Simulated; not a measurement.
# S4NbTl3, PBE: a self-consistent calculation at fixed positions

Program: an electronic-structure code (development build), plane waves with its own PAW datasets. The cell is disordered. It was generated, and needn't be a real material.

## Input

Lengths are in Å, energies in eV and positions fractional. Keys for the starting density, mixing and convergence are left out.

```yaml
crystal:
  lattice:
    - [6.013764, -0.144481, 0.183446]
    - [0.587683, 5.806388, 1.081745]
    - [-0.421553, 0.908728, 6.949565]
  atoms:
    - { symbol: S, position: [0.54702, 0.771477, 0.519033] }
    - { symbol: S, position: [0.667436, 0.884574, 0.127318] }
    - { symbol: S, position: [0.13308, 0.598187, 0.561535] }
    - { symbol: S, position: [0.954433, 0.931528, 0.730047] }
    - { symbol: Nb, position: [0.81374, 0.4043, 0.904269] }
    - { symbol: Tl, position: [0.769086, 0.367274, 0.394196] }
    - { symbol: Tl, position: [0.165979, 0.894577, 0.141279] }
    - { symbol: Tl, position: [0.408574, 0.129243, 0.726086] }
kpoints:
  mp_grid: { grid: [3, 3, 3], shift: [0.0, 0.5, 0.5] }
magnetization:
  spin_polarized: false
scf:
  occupations: { method: fermi_dirac }
  lower_state_search: "off"
hamiltonian:
  pseudopotentials: { kind: paw }
  xc: pbe
basis:
  ecutwfc: 420
```

## Result

- Free energy: -42488.4216 eV per cell, -5311.0527 eV per atom (its zero depends on the PAW datasets)
- Energy extrapolated to zero smearing: -42488.2693 eV per cell
- Valence electrons: 76
- k-points at the start of the run: 14
- Spin: not polarised

Electrons near each atom are the smooth valence density's integral over a sphere (radii in Å: S 1.32, Nb 1.40, Tl 1.40). The spheres may overlap, only waves up to 11 Å⁻¹ are summed, and the values aren't ionic charges.

| Atom | Electrons |
|---|---|
| S 1 | 4.98 |
| S 2 | 5.04 |
| S 3 | 5.02 |
| S 4 | 5.01 |
| Nb 5 | 10.76 |
| Tl 6 | 11.17 |
| Tl 7 | 11.18 |
| Tl 8 | 11.17 |

Long-wave Fourier components of the smooth valence density, as the integral over the cell of the density times exp(-iG·r), in electrons:

| h k l | d, Å | Re | Im |
|---|---|---|---|
| 0 0 1 | 6.684 | -1.22 | 5.73 |
| 1 0 0 | 5.988 | 2.71 | 8.80 |
| 0 1 0 | 5.634 | 4.70 | -2.20 |
| 0 1 1 | 5.151 | 16.9 | 1.85 |
| 1 0 -1 | 4.600 | 3.53 | 3.52 |
| 1 0 1 | 4.332 | 7.75 | -4.94 |
| 1 1 0 | 4.314 | 4.54 | -12.8 |
| 1 1 1 | 3.986 | -4.11 | -16.0 |
| 1 -1 0 | 3.921 | -15.6 | -19.2 |
| 1 -1 -1 | 3.828 | -1.53 | -7.08 |
| 0 1 -1 | 3.777 | -1.94 | 0.97 |
| 0 1 2 | 3.358 | 2.95 | -15.1 |
| 1 1 -1 | 3.346 | 7.68 | 7.90 |
| 0 0 2 | 3.342 | -2.42 | -2.12 |

This state isn't known to be the ground state.
